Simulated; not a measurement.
# Zr4Cu2S8, a composed functional: a self-consistent calculation at fixed positions

Program: an electronic-structure code (development build), plane waves with its own PAW datasets. The cell matches entry 1539372 of the Crystallography Open Database, at 0.999 times its volume per atom.

## Input

Lengths are in Å, energies in eV and positions fractional. Keys for the starting density, mixing and convergence are left out.

```yaml
crystal:
  lattice:
    - [0.0, 5.186425, 5.186425]
    - [5.186425, 0.0, 5.186425]
    - [5.186425, 5.186425, 0.0]
  atoms:
    - { symbol: Zr, position: [0.625, 0.625, 0.625] }
    - { symbol: Zr, position: [0.125, 0.625, 0.625] }
    - { symbol: Zr, position: [0.625, 0.625, 0.125] }
    - { symbol: Zr, position: [0.625, 0.125, 0.625] }
    - { symbol: Cu, position: [0.0, 0.0, 0.0] }
    - { symbol: Cu, position: [0.25, 0.25, 0.25] }
    - { symbol: S, position: [0.375, 0.375, 0.375] }
    - { symbol: S, position: [0.375, 0.875, 0.875] }
    - { symbol: S, position: [0.375, 0.375, 0.875] }
    - { symbol: S, position: [0.875, 0.375, 0.875] }
    - { symbol: S, position: [0.875, 0.375, 0.375] }
    - { symbol: S, position: [0.875, 0.875, 0.875] }
    - { symbol: S, position: [0.375, 0.875, 0.375] }
    - { symbol: S, position: [0.875, 0.875, 0.375] }
kpoints:
  mp_grid: { grid: [3, 3, 3], shift: [0.0, 0.0, 0.0] }
magnetization:
  spin_polarized: false
scf:
  occupations: { method: fermi_dirac }
  lower_state_search: "off"
hamiltonian:
  pseudopotentials: { kind: paw }
  xc: { exchange: r2scan, correlation: pbe }
total_charge: -1
basis:
  ecutwfc: 500
```

## Result

- Free energy: -37298.9757 eV per cell, -2664.2126 eV per atom (its zero depends on the PAW datasets)
- Energy extrapolated to zero smearing: -37298.8833 eV per cell
- Valence electrons: 135
- k-points at the start of the run: 4
- Spin: not polarised

Electrons near each atom are the smooth valence density's integral over a sphere (radii in Å: Zr 1.40, Cu 1.40, S 1.32). The spheres may overlap, only waves up to 11 Å⁻¹ are summed, and the values aren't ionic charges.

| Atom | Electrons |
|---|---|
| Zr 1 | 10.04 |
| Zr 2 | 10.04 |
| Zr 3 | 10.04 |
| Zr 4 | 10.04 |
| Cu 5 | 18.90 |
| Cu 6 | 18.90 |
| S 7 | 5.60 |
| S 8 | 5.60 |
| S 9 | 5.60 |
| S 10 | 5.60 |
| S 11 | 5.60 |
| S 12 | 5.60 |
| S 13 | 5.60 |
| S 14 | 5.60 |

Long-wave Fourier components of the smooth valence density, as its integral over the cell times exp(-iG·r), in electrons:

| h k l | d, Å | Re | Im |
|---|---|---|---|
| 0 0 1 | 5.989 | 3.94 | -3.94 |
| 0 1 0 | 5.989 | 3.94 | -3.94 |
| 1 0 0 | 5.989 | 3.94 | -3.94 |
| 1 1 1 | 5.989 | 3.94 | 3.94 |
| 0 1 -1 | 3.667 | 31.4 | 0.00 |
| 1 0 -1 | 3.667 | 31.4 | 0.00 |
| 1 1 2 | 3.667 | 31.4 | 0.00 |
| 1 2 1 | 3.667 | 31.4 | 0.00 |
| 1 -1 0 | 3.667 | 31.4 | 0.00 |
| 2 1 1 | 3.667 | 31.4 | 0.00 |
| 0 1 2 | 3.127 | 23.5 | 23.5 |
| 0 2 1 | 3.127 | 23.5 | 23.5 |
| 1 0 2 | 3.127 | 23.5 | 23.5 |
| 1 1 -1 | 3.127 | 23.5 | -23.5 |

This state isn't known to be the ground state.
